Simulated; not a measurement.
# Ru3LuMg2, a composed functional: a self-consistent calculation at fixed positions

Program: an electronic-structure code (development build), plane waves with its own PAW datasets. The cell is a known structure type with other elements put in, then strained and with its atoms displaced. It was generated, and needn't be a real material.

## Input

Lengths are in Å, energies in eV and positions fractional. Keys for the starting density, mixing and convergence are left out.

```yaml
crystal:
  lattice:
    - [2.88976, 5.054702, -0.070397]
    - [-2.801544, 5.003771, -0.008232]
    - [-0.034471, -0.025173, 3.185235]
  atoms:
    - { symbol: Ru, position: [0.493721, 0.508262, 0.498391] }
    - { symbol: Ru, position: [0.498215, 0.995934, 0.507079] }
    - { symbol: Ru, position: [0.999167, 0.502214, 0.505031] }
    - { symbol: Lu, position: [0.998425, 0.003746, 0.99288] }
    - { symbol: Mg, position: [0.333704, 0.337766, 0.002199] }
    - { symbol: Mg, position: [0.678299, 0.6578, 0.997942] }
kpoints:
  mp_grid: { grid: [2, 2, 4], shift: [0, 0, 0] }
magnetization:
  spin_polarized: false
scf:
  occupations: { method: fermi_dirac, width: 0.0329 }
hamiltonian:
  pseudopotentials: { kind: paw }
  xc: { preset: r2scan0, exx: 0.226 }
basis:
  ecutwfc: 500
```

## Result

The hybrid ran on the mesh above. Its free energy and density were then corrected to a 4×4×6 mesh, by adding the change that an r2SCAN run showed between the two meshes.

- Free energy: -36254.6419 eV per cell, -6042.4403 eV per atom (its zero depends on the PAW datasets)
- Valence electrons: 93
- k-points at the start of the run: 12
- Spin: not polarised

Electrons near each atom are the smooth valence density's integral over a sphere (radii in Å: Ru 1.40, Lu 1.40, Mg 1.40). The spheres may overlap, only waves up to 11 Å⁻¹ are summed, and the values aren't ionic charges.

| Atom | Electrons |
|---|---|
| Ru 1 | 15.47 |
| Ru 2 | 15.44 |
| Ru 3 | 15.49 |
| Lu 4 | 22.72 |
| Mg 5 | 10.62 |
| Mg 6 | 10.72 |

Long-wave Fourier components of the smooth valence density, as its integral over the cell times exp(-iG·r), in electrons:

| h k l | d, Å | Re | Im |
|---|---|---|---|
| 1 1 0 | 5.028 | -0.53 | -0.62 |
| 1 0 0 | 4.989 | -0.12 | -0.08 |
| 0 1 0 | 4.915 | -1.27 | 0.57 |
| 0 0 1 | 3.184 | 1.69 | 1.47 |
| 2 1 0 | 2.910 | 21.4 | -0.71 |
| 1 2 0 | 2.866 | 21.4 | -0.94 |
| 1 -1 0 | 2.845 | 21.2 | 0.65 |
| 1 0 -1 | 2.717 | 18.7 | 0.09 |
| 1 1 -1 | 2.709 | 17.9 | 0.34 |
| 0 1 1 | 2.686 | 17.3 | -0.36 |
| 1 1 1 | 2.672 | 18.0 | 0.26 |
| 0 1 -1 | 2.659 | 17.4 | -2.18 |
| 1 0 1 | 2.652 | 17.9 | 1.47 |
| 2 2 0 | 2.514 | 32.6 | 0.15 |

This state isn't known to be the ground state.
